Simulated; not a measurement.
# DyInNi3, PBE: a self-consistent calculation at fixed positions

Program: an electronic-structure code (development build), plane waves with its own PAW datasets. The cell is a crystal's, with a point defect. It was generated, and needn't be a real material.

## Input

Lengths are in Å, energies in eV and positions fractional. Keys for the starting density, mixing and convergence are left out.

```yaml
crystal:
  lattice:
    - [0.008763, 3.52396, 3.526066]
    - [3.540108, -0.002842, 3.53767]
    - [3.542648, 3.538104, -0.005382]
  atoms:
    - { symbol: Dy, position: [0.807012, 0.710096, 0.756624] }
    - { symbol: In, position: [0.965859, 0.981137, 0.049789] }
    - { symbol: Ni, position: [0.410785, 0.391079, 0.354767] }
    - { symbol: Ni, position: [0.948871, 0.357662, 0.380466] }
    - { symbol: Ni, position: [0.378449, 0.811789, 0.401078] }
kpoints:
  mp_grid: { grid: [5, 5, 5], shift: [0.5, 0.0, 0.0] }
magnetization:
  spin_polarized: false
scf:
  occupations: { method: fermi_dirac }
  lower_state_search: "off"
hamiltonian:
  pseudopotentials: { kind: paw }
  xc: pbe
basis:
  ecutwfc: 420
```

## Result

- Free energy: -33718.9189 eV per cell, -6743.7838 eV per atom (its zero depends on the PAW datasets)
- Energy extrapolated to zero smearing: -33718.4820 eV per cell
- Valence electrons: 87
- k-points at the start of the run: 63
- Spin: not polarised

Electrons near each atom are the smooth valence density's integral over a sphere (radii in Å: Dy 1.40, In 1.40, Ni 1.38). The spheres may overlap, only waves up to 11 Å⁻¹ are summed, and the values aren't ionic charges.

| Atom | Electrons |
|---|---|
| Dy 1 | 18.03 |
| In 2 | 11.57 |
| Ni 3 | 17.76 |
| Ni 4 | 17.62 |
| Ni 5 | 17.73 |

Long-wave Fourier components of the smooth valence density, as its integral over the cell times exp(-iG·r), in electrons:

| h k l | d, Å | Re | Im |
|---|---|---|---|
| 0 0 1 | 4.090 | -23.5 | -19.3 |
| 0 1 0 | 4.086 | -10.2 | 8.34 |
| 1 1 1 | 4.082 | -3.18 | -5.09 |
| 1 0 0 | 4.068 | 4.98 | 2.27 |
| 0 1 1 | 3.537 | -3.37 | 10.3 |
| 1 1 0 | 3.534 | -0.86 | -9.08 |
| 1 0 1 | 3.532 | -7.31 | 20.7 |
| 0 1 -1 | 2.505 | 29.9 | -1.85 |
| 1 1 2 | 2.503 | 27.9 | -7.44 |
| 1 2 1 | 2.502 | 7.14 | -4.85 |
| 1 0 -1 | 2.498 | 28.2 | 2.38 |
| 1 -1 0 | 2.495 | 5.91 | 4.44 |
| 2 1 1 | 2.493 | 8.51 | 12.8 |
| 1 0 2 | 2.135 | 10.7 | -17.4 |

This state isn't known to be the ground state.
